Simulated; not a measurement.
# MnO5, PBE: a self-consistent calculation at fixed positions

Program: an electronic-structure code (development build), plane waves with its own PAW datasets. The system is an isolated atom, molecule or cluster in a periodic box.

## Input

Lengths are in Å, energies in eV and positions fractional. Keys for the starting density, mixing and convergence are left out.

```yaml
crystal:
  lattice:
    - [14.831023, 0.0, 0.0]
    - [0.0, 14.831023, 0.0]
    - [0.0, 0.0, 14.831023]
  atoms:
    - { symbol: Mn, position: [0.5, 0.5, 0.5], spin: 4.5 }
    - { symbol: O, position: [0.378531716, 0.429870133, 0.5] }
    - { symbol: O, position: [0.5, 0.5, 0.376203413] }
    - { symbol: O, position: [0.500001215, 0.500002104, 0.623796587] }
    - { symbol: O, position: [0.500000992, 0.640261838, 0.5] }
    - { symbol: O, position: [0.621470937, 0.429870133, 0.5] }
kpoints:
  mp_grid: { grid: [1, 1, 1], shift: [0.0, 0.0, 0.0] }
magnetization:
  spin_polarized: true
scf:
  occupations: { method: fermi_dirac, width: 0.0898 }
hamiltonian:
  pseudopotentials: { kind: paw }
  xc: pbe
basis:
  ecutwfc: 420
```

## Result

- Free energy: -6719.4855 eV per cell, -1119.9142 eV per atom (its zero depends on the PAW datasets)
- Energy extrapolated to zero smearing: -6719.4815 eV per cell
- Valence electrons: 45
- k-points at the start of the run: 1 (the crystal's symmetry wasn't imposed)
- Spin: collinear
- Total spin moment of the cell: about -1.0 μB

Electrons near each atom are the smooth valence density's integral over a sphere (radii in Å: Mn 1.40, O 0.95). The spheres may overlap, only waves up to 11 Å⁻¹ are summed, and the values aren't ionic charges. The spin moments are the program's own, from other spheres that don't overlap.

| Atom | Electrons | Spin moment, μB |
|---|---|---|
| Mn 1 | 14.99 | 0.21 |
| O 2 | 5.16 | -1.06 |
| O 3 | 5.29 | -0.81 |
| O 4 | 5.30 | 0.71 |
| O 5 | 5.16 | 1.11 |
| O 6 | 5.16 | -1.06 |

Long-wave Fourier components of the smooth valence density, as its integral over the cell times exp(-iG·r), in electrons:

| h k l | d, Å | Re | Im |
|---|---|---|---|
| 0 0 1 | 14.831 | -40.8 | 0.01 |
| 0 1 0 | 14.831 | -40.9 | -0.49 |
| 1 0 0 | 14.831 | -40.9 | 0.00 |
| 0 1 1 | 10.487 | 36.8 | 0.47 |
| 0 1 -1 | 10.487 | 36.9 | 0.49 |
| 1 0 1 | 10.487 | 36.8 | -0.01 |
| 1 0 -1 | 10.487 | 36.8 | 0.01 |
| 1 1 0 | 10.487 | 37.3 | -0.91 |
| 1 -1 0 | 10.487 | 37.3 | 0.91 |
| 1 1 1 | 8.563 | -33.3 | 0.90 |
| 1 1 -1 | 8.563 | -33.4 | 0.89 |
| 1 -1 1 | 8.563 | -33.4 | -0.89 |
| 1 -1 -1 | 8.563 | -33.3 | -0.90 |
| 0 0 2 | 7.415 | 30.9 | -0.01 |

This state isn't known to be the ground state.
